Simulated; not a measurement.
# YbSe, a composed functional +U: a self-consistent calculation at fixed positions

Program: an electronic-structure code (development build), plane waves with its own PAW datasets. The cell is a known structure type with other elements put in, then strained and with its atoms displaced. It was generated, and needn't be a real material.

## Input

Lengths are in Å, energies in eV and positions fractional. Keys for the starting density, mixing and convergence are left out.

```yaml
crystal:
  lattice:
    - [0.006309, 2.815799, 2.804322]
    - [2.822036, 0.002707, 2.807924]
    - [2.819437, 2.816802, 0.005306]
  atoms:
    - { symbol: Yb, position: [0.51969, 0.482231, 0.499458] }
    - { symbol: Se, position: [0.987331, 0.021591, 0.981408] }
kpoints:
  mp_grid: { grid: [6, 6, 6], shift: [0.0, 0.5, 0.0] }
magnetization:
  spin_polarized: false
scf:
  occupations: { method: fermi_dirac }
hamiltonian:
  pseudopotentials: { kind: paw }
  xc:
    exchange: { pbe: { weight: 1.0, kappa: 1.158, mu: 0.1622 } }
    correlation: pbe
  hubbard:
    projectors: all-electron-ortho-atomic
    sites: [{ species: Yb, l: f, u: 6.53, j: 1.0 }]
basis:
  ecutwfc: 420
```

## Result

- Free energy: -19165.7246 eV per cell, -9582.8623 eV per atom (its zero depends on the PAW datasets)
- Energy extrapolated to zero smearing: -19165.7235 eV per cell
- Valence electrons: 40
- k-points at the start of the run: 108
- Spin: not polarised

Electrons near each atom are the smooth valence density's integral over a sphere (radii in Å: Yb 1.40, Se 1.40). The spheres may overlap, only waves up to 11 Å⁻¹ are summed, and the values aren't ionic charges.

| Atom | Electrons |
|---|---|
| Yb 1 | 22.27 |
| Se 2 | 15.26 |

Eigenvalues of the Hubbard occupation matrices (for one spin):

- Yb 1 4f: 0.99 0.99 0.99 0.99 0.99 0.99 0.99

Long-wave Fourier components of the smooth valence density, as its integral over the cell times exp(-iG·r), in electrons:

| h k l | d, Å | Re | Im |
|---|---|---|---|
| 1 1 1 | 3.252 | -5.82 | 0.85 |
| 0 1 0 | 3.248 | -5.80 | -3.50 |
| 0 0 1 | 3.244 | -5.87 | 1.29 |
| 1 0 0 | 3.243 | -5.70 | 3.06 |
| 0 1 1 | 2.818 | 26.3 | 1.63 |
| 1 0 1 | 2.815 | 26.1 | 0.15 |
| 1 1 0 | 2.804 | 26.3 | -0.78 |
| 1 1 2 | 1.993 | 19.5 | 1.30 |
| 1 2 1 | 1.990 | 19.6 | 0.65 |
| 1 -1 0 | 1.990 | 19.1 | -1.13 |
| 2 1 1 | 1.987 | 19.4 | -0.49 |
| 0 1 -1 | 1.986 | 19.3 | -0.64 |
| 1 0 -1 | 1.984 | 19.5 | -1.79 |
| 1 2 2 | 1.700 | -3.29 | -0.77 |

This state isn't known to be the ground state.
